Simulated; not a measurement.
# BaNbN3, BLYP: a self-consistent calculation at fixed positions

Program: an electronic-structure code (development build), plane waves with its own PAW datasets. The cell is a known structure type with other elements put in, then strained and with its atoms displaced. It was generated, and needn't be a real material.

## Input

Lengths are in Å, energies in eV and positions fractional. Keys for the starting density, mixing and convergence are left out.

```yaml
crystal:
  lattice:
    - [4.061532, -0.028554, 2.3e-05]
    - [-0.028554, 4.063181, -0.04844]
    - [2.3e-05, -0.04844, 4.150469]
  atoms:
    - { symbol: Ba, position: [0.498986, 0.496099, 0.509996] }
    - { symbol: Nb, position: [0.010205, 0.984324, 0.982059] }
    - { symbol: "N", position: [0.994744, 0.989503, 0.478304] }
    - { symbol: "N", position: [0.494019, 0.999145, 0.02116] }
    - { symbol: "N", position: [0.989412, 0.493277, 0.029494] }
kpoints:
  mp_grid: { grid: [5, 5, 4], shift: [0.5, 0.0, 0.5] }
magnetization:
  spin_polarized: false
scf:
  occupations: { method: fermi_dirac }
  lower_state_search: "off"
hamiltonian:
  pseudopotentials: { kind: paw }
  xc: blyp
basis:
  ecutwfc: 420
```

## Result

- Free energy: -11691.6468 eV per cell, -2338.3294 eV per atom (its zero depends on the PAW datasets)
- Energy extrapolated to zero smearing: -11691.5788 eV per cell
- Valence electrons: 38
- k-points at the start of the run: 50
- Spin: not polarised

Electrons near each atom are the smooth valence density's integral over a sphere (radii in Å: Ba 1.40, Nb 1.40, N 1.02). The spheres may overlap, only waves up to 11 Å⁻¹ are summed, and the values aren't ionic charges.

| Atom | Electrons |
|---|---|
| Ba 1 | 7.49 |
| Nb 2 | 12.05 |
| N 3 | 4.83 |
| N 4 | 4.87 |
| N 5 | 4.86 |

Long-wave Fourier components of the smooth valence density, as its integral over the cell times exp(-iG·r), in electrons:

| h k l | d, Å | Re | Im |
|---|---|---|---|
| 0 0 1 | 4.150 | 7.42 | -0.55 |
| 0 1 0 | 4.062 | 7.45 | 0.85 |
| 1 0 0 | 4.061 | 7.48 | -0.35 |
| 0 1 -1 | 2.938 | 6.55 | 0.15 |
| 1 0 -1 | 2.903 | 6.22 | -0.31 |
| 1 0 1 | 2.902 | 6.39 | -0.53 |
| 1 -1 0 | 2.892 | 6.25 | -1.42 |
| 0 1 1 | 2.869 | 6.16 | 0.61 |
| 1 1 0 | 2.852 | 6.17 | 0.13 |
| 1 -1 1 | 2.392 | -5.12 | 0.32 |
| 1 1 -1 | 2.369 | -4.95 | -1.73 |
| 1 -1 -1 | 2.355 | -5.09 | -1.99 |
| 1 1 1 | 2.332 | -4.91 | 0.59 |
| 0 0 2 | 2.075 | 11.4 | -0.09 |

This state isn't known to be the ground state.
